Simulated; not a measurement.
# ZnCa2N2, PBE0: a self-consistent calculation at fixed positions

Program: an electronic-structure code (development build), plane waves with its own PAW datasets. The cell is strained, with displaced atoms. It was generated, and needn't be a real material.

## Input

Lengths are in Å, energies in eV and positions fractional. Keys for the starting density, mixing and convergence are left out.

```yaml
crystal:
  lattice:
    - [-0.023625, 3.534667, 0.002349]
    - [3.753682, -0.023625, 0.094517]
    - [1.698094, 1.751372, -6.448086]
  atoms:
    - { symbol: Zn, position: [0.022439, 0.006556, 0.996784] }
    - { symbol: Ca, position: [0.205969, 0.317604, 0.325876] }
    - { symbol: Ca, position: [0.676527, 0.611003, 0.669287] }
    - { symbol: "N", position: [0.131361, 0.116934, 0.716584] }
    - { symbol: "N", position: [0.847995, 0.849514, 0.308447] }
kpoints:
  mp_grid: { grid: [3, 3, 2], shift: [0, 0, 0] }
magnetization:
  spin_polarized: false
scf:
  occupations: { method: cold, width: 0.0736 }
hamiltonian:
  pseudopotentials: { kind: paw }
  xc: pbe0
basis:
  ecutwfc: 420
```

## Result

The hybrid ran on the mesh above. Its free energy and density were then corrected to a 5×5×3 mesh, by adding the change that a PBE run showed between the two meshes.

- Free energy: -7724.9688 eV per cell, -1544.9938 eV per atom (its zero depends on the PAW datasets)
- Valence electrons: 42
- k-points at the start of the run: 10
- Spin: not polarised

Electrons near each atom are the smooth valence density's integral over a sphere (radii in Å: Zn 1.40, Ca 1.40, N 1.02). The spheres may overlap, only waves up to 11 Å⁻¹ are summed, and the values aren't ionic charges.

| Atom | Electrons |
|---|---|
| Zn 1 | 11.71 |
| Ca 2 | 8.64 |
| Ca 3 | 8.52 |
| N 4 | 4.79 |
| N 5 | 4.77 |

Long-wave Fourier components of the smooth valence density, as the integral over the cell of the density times exp(-iG·r), in electrons:

| h k l | d, Å | Re | Im |
|---|---|---|---|
| 0 0 1 | 6.490 | 0.05 | 0.30 |
| 0 1 0 | 3.652 | 7.08 | -1.53 |
| 0 1 1 | 3.555 | 8.25 | -1.36 |
| 1 0 0 | 3.412 | 12.8 | -1.36 |
| 1 0 1 | 3.409 | 3.76 | -5.02 |
| 0 0 2 | 3.245 | -4.45 | 1.23 |
| 0 1 -1 | 2.908 | 12.8 | 0.60 |
| 0 1 2 | 2.765 | 12.0 | 2.96 |
| 1 0 -1 | 2.740 | 11.1 | 1.23 |
| 1 0 2 | 2.735 | 10.3 | 3.34 |
| 1 -1 0 | 2.589 | 21.9 | 0.19 |
| 1 1 1 | 2.555 | 20.9 | 4.45 |
| 1 -1 1 | 2.433 | 6.56 | -0.35 |
| 1 1 0 | 2.407 | 0.77 | -5.24 |

This state isn't known to be the ground state.
